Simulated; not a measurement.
# Fe2Co4Se8Ni, PBE: a self-consistent calculation at fixed positions

Program: an electronic-structure code (development build), plane waves with its own PAW datasets. The cell is a crystal's, with a point defect. It was generated, and needn't be a real material.

## Input

Lengths are in Å, energies in eV and positions fractional. Keys for the starting density, mixing and convergence are left out.

```yaml
crystal:
  lattice:
    - [0.039791, 4.943654, 5.03447]
    - [5.10377, -0.029378, 5.103639]
    - [5.061531, 4.970584, 0.012861]
  atoms:
    - { symbol: Fe, position: [0.092059, 0.135246, 0.136195] }
    - { symbol: Fe, position: [0.87828, 0.83927, 0.874734] }
    - { symbol: Co, position: [0.513169, 0.483687, 0.505882] }
    - { symbol: Co, position: [0.942651, 0.468986, 0.562853] }
    - { symbol: Co, position: [0.499669, 0.467589, 0.031173] }
    - { symbol: Co, position: [0.50015, 0.011989, 0.503668] }
    - { symbol: Se, position: [0.278991, 0.232262, 0.221038] }
    - { symbol: Se, position: [0.271495, 0.750934, 0.7452] }
    - { symbol: Se, position: [0.271941, 0.221496, 0.747474] }
    - { symbol: Se, position: [0.745258, 0.260663, 0.72244] }
    - { symbol: Se, position: [0.752419, 0.244307, 0.227856] }
    - { symbol: Se, position: [0.725532, 0.71327, 0.76623] }
    - { symbol: Se, position: [0.271948, 0.769293, 0.214827] }
    - { symbol: Se, position: [0.714885, 0.716146, 0.309299] }
    - { symbol: Ni, position: [0.066334, 0.503313, 0.896525] }
kpoints:
  mp_grid: { grid: [3, 3, 3], shift: [0.0, 0.0, 0.0] }
magnetization:
  spin_polarized: false
scf:
  occupations: { method: fermi_dirac }
  lower_state_search: "off"
hamiltonian:
  pseudopotentials: { kind: paw }
  xc: pbe
basis:
  ecutwfc: 420
```

## Result

- Free energy: -79056.1913 eV per cell, -5270.4128 eV per atom (its zero depends on the PAW datasets)
- Energy extrapolated to zero smearing: -79055.9412 eV per cell
- Valence electrons: 246
- k-points at the start of the run: 14
- Spin: not polarised

Electrons near each atom are the smooth valence density's integral over a sphere (radii in Å: Fe 1.40, Co 1.39, Se 1.40, Ni 1.38). The spheres may overlap, only waves up to 11 Å⁻¹ are summed, and the values aren't ionic charges.

| Atom | Electrons |
|---|---|
| Fe 1 | 16.98 |
| Fe 2 | 16.16 |
| Co 3 | 16.95 |
| Co 4 | 17.00 |
| Co 5 | 16.94 |
| Co 6 | 16.82 |
| Se 7 | 15.20 |
| Se 8 | 15.20 |
| Se 9 | 15.34 |
| Se 10 | 15.41 |
| Se 11 | 15.64 |
| Se 12 | 15.34 |
| Se 13 | 15.09 |
| Se 14 | 15.18 |
| Ni 15 | 18.25 |

Long-wave Fourier components of the smooth valence density, as its integral over the cell times exp(-iG·r), in electrons:

| h k l | d, Å | Re | Im |
|---|---|---|---|
| 0 1 0 | 5.864 | -30.5 | -7.62 |
| 1 1 1 | 5.818 | -3.30 | -4.69 |
| 0 0 1 | 5.800 | 3.56 | 14.5 |
| 1 0 0 | 5.758 | -8.08 | 2.25 |
| 0 1 1 | 5.062 | -18.0 | -15.5 |
| 1 1 0 | 5.062 | -11.7 | -12.9 |
| 1 0 1 | 4.972 | 17.9 | -2.98 |
| 1 2 1 | 3.609 | -9.53 | -11.0 |
| 0 1 -1 | 3.567 | 14.2 | 16.5 |
| 1 0 -1 | 3.551 | 35.9 | -30.2 |
| 1 -1 0 | 3.548 | 9.34 | -9.39 |
| 1 1 2 | 3.546 | -33.9 | -17.7 |
| 2 1 1 | 3.527 | -41.0 | 4.59 |
| 1 2 0 | 3.071 | -18.5 | -3.72 |

This state isn't known to be the ground state.
